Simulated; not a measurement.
# Hg6Tl2BiRbF6, PBE: a self-consistent calculation at fixed positions

Program: an electronic-structure code (development build), plane waves with its own PAW datasets. The cell is a stack of two films. It was generated, and needn't be a real material.

## Input

Lengths are in Å, energies in eV and positions fractional. Keys for the starting density, mixing and convergence are left out.

```yaml
crystal:
  lattice:
    - [4.699703, -0.002624, 0.068342]
    - [-0.275493, -4.859029, 0.01117]
    - [0.20419, -0.045608, 14.637066]
  atoms:
    - { symbol: Hg, position: [0.458807, 0.447382, 0.215629] }
    - { symbol: Hg, position: [0.438142, 0.440584, 0.495089] }
    - { symbol: Hg, position: [0.949783, 0.937684, 0.21238] }
    - { symbol: Hg, position: [0.939467, 0.954268, 0.492202] }
    - { symbol: Hg, position: [0.453271, 0.9365, 0.074273] }
    - { symbol: Hg, position: [0.462745, 0.93939, 0.356049] }
    - { symbol: Tl, position: [0.960896, 0.441298, 0.071312] }
    - { symbol: Tl, position: [0.958834, 0.426788, 0.353509] }
    - { symbol: Bi, position: [0.99907, 0.260262, 0.92403] }
    - { symbol: Rb, position: [0.534775, 0.824706, 0.732149] }
    - { symbol: F, position: [0.125881, 0.081832, 0.816013] }
    - { symbol: F, position: [0.726086, 0.958645, 0.962978] }
    - { symbol: F, position: [0.716981, 0.387133, 0.849731] }
    - { symbol: F, position: [0.954136, 0.549414, 0.642863] }
    - { symbol: F, position: [0.212059, 0.559934, 0.881278] }
    - { symbol: F, position: [0.366206, 0.261345, 0.620925] }
kpoints:
  mp_grid: { grid: [4, 4, 2], shift: [0.0, 0.5, 0.5] }
magnetization:
  spin_polarized: false
scf:
  occupations: { method: fermi_dirac, width: 0.0766 }
  lower_state_search: "off"
hamiltonian:
  pseudopotentials: { kind: paw }
  xc: pbe
total_charge: 1
basis:
  ecutwfc: 420
```

## Result

- Free energy: -126285.8261 eV per cell, -7892.8641 eV per atom (its zero depends on the PAW datasets)
- Energy extrapolated to zero smearing: -126285.7755 eV per cell
- Valence electrons: 211
- k-points at the start of the run: 16
- Spin: not polarised

Electrons near each atom are the smooth valence density's integral over a sphere (radii in Å: Hg 1.40, Tl 1.40, Bi 1.40, Rb 1.40, F 0.96). The spheres may overlap, only waves up to 11 Å⁻¹ are summed, and the values aren't ionic charges.

| Atom | Electrons |
|---|---|
| Hg 1 | 18.54 |
| Hg 2 | 18.51 |
| Hg 3 | 18.52 |
| Hg 4 | 18.40 |
| Hg 5 | 18.62 |
| Hg 6 | 18.51 |
| Tl 7 | 11.51 |
| Tl 8 | 11.25 |
| Bi 9 | 14.10 |
| Rb 10 | 7.45 |
| F 11 | 6.75 |
| F 12 | 6.81 |
| F 13 | 6.78 |
| F 14 | 6.53 |
| F 15 | 6.83 |
| F 16 | 6.62 |

Long-wave Fourier components of the smooth valence density, as its integral over the cell times exp(-iG·r), in electrons:

| h k l | d, Å | Re | Im |
|---|---|---|---|
| 0 0 1 | 14.632 | -0.04 | -35.4 |
| 0 0 2 | 7.316 | 12.6 | 8.69 |
| 0 0 3 | 4.877 | -21.5 | 6.86 |
| 0 1 0 | 4.859 | 8.81 | -9.01 |
| 1 0 0 | 4.691 | -2.21 | -2.65 |
| 0 1 1 | 4.620 | 15.2 | -16.0 |
| 0 1 -1 | 4.603 | -4.89 | 7.48 |
| 1 0 1 | 4.505 | 10.7 | 17.2 |
| 1 0 -1 | 4.430 | 8.24 | -7.87 |
| 0 1 2 | 4.059 | 13.0 | -4.34 |
| 0 1 -2 | 4.036 | -5.00 | -10.3 |
| 1 0 2 | 4.002 | 2.72 | 11.8 |
| 1 0 -2 | 3.898 | 6.89 | -6.96 |
| 0 0 4 | 3.658 | 2.60 | 4.14 |

This state isn't known to be the ground state.
